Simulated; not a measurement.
# Nb2S2C, a composed functional: a self-consistent calculation at fixed positions

Program: an electronic-structure code (development build), plane waves with its own PAW datasets. The cell matches entry 1532143 of the Crystallography Open Database, at 1.046 times its volume per atom.

## Input

Lengths are in Å, energies in eV and positions fractional. Keys for the starting density, mixing and convergence are left out.

```yaml
crystal:
  lattice:
    - [1.661484, 2.877767, 0.0]
    - [-1.661484, 2.877767, 0.0]
    - [0.0, -1.918511, 8.615285]
  atoms:
    - { symbol: Nb, position: [0.374, 0.374, 0.122] }
    - { symbol: Nb, position: [0.626, 0.626, 0.878] }
    - { symbol: S, position: [0.23, 0.23, 0.69] }
    - { symbol: S, position: [0.77, 0.77, 0.31] }
    - { symbol: C, position: [0.0, 0.0, 0.0] }
kpoints:
  mp_grid: { grid: [6, 6, 2], shift: [0.5, 0.5, 0.0] }
magnetization:
  spin_polarized: false
scf:
  occupations: { method: fermi_dirac, width: 0.0643 }
  lower_state_search: "off"
hamiltonian:
  pseudopotentials: { kind: paw }
  xc: { exchange: { slater: 0.14, b88: 0.86 }, correlation: lda }
basis:
  ecutwfc: 420
```

## Result

- Free energy: -11265.8677 eV per cell, -2253.1735 eV per atom (its zero depends on the PAW datasets)
- Energy extrapolated to zero smearing: -11265.8544 eV per cell
- Valence electrons: 42
- k-points at the start of the run: 24
- Spin: not polarised

Electrons near each atom are the smooth valence density's integral over a sphere (radii in Å: Nb 1.40, S 1.32, C 1.06). The spheres may overlap, only waves up to 11 Å⁻¹ are summed, and the values aren't ionic charges.

| Atom | Electrons |
|---|---|
| Nb 1 | 11.73 |
| Nb 2 | 11.73 |
| S 3 | 5.41 |
| S 4 | 5.41 |
| C 5 | 4.16 |

Long-wave Fourier components of the smooth valence density, as its integral over the cell times exp(-iG·r), in electrons:

| h k l | d, Å | Re | Im |
|---|---|---|---|
| 0 0 1 | 8.615 | 16.7 | 0.00 |
| 0 0 2 | 4.308 | -1.98 | 0.00 |
| 0 0 3 | 2.872 | -1.84 | 0.00 |
| 1 0 0 | 2.860 | -6.12 | 0.00 |
| 0 1 0 | 2.860 | -6.12 | 0.00 |
| 1 1 -1 | 2.860 | -6.11 | 0.00 |
| 1 0 -1 | 2.809 | -2.47 | 0.00 |
| 0 1 -1 | 2.809 | -2.47 | 0.00 |
| 1 1 0 | 2.809 | -2.47 | 0.00 |
| 1 0 1 | 2.629 | -5.83 | 0.00 |
| 0 1 1 | 2.629 | -5.83 | 0.00 |
| 1 1 -2 | 2.629 | -5.83 | 0.00 |
| 1 0 -2 | 2.514 | 11.5 | 0.00 |
| 1 1 1 | 2.514 | 11.5 | 0.00 |

This state isn't known to be the ground state.
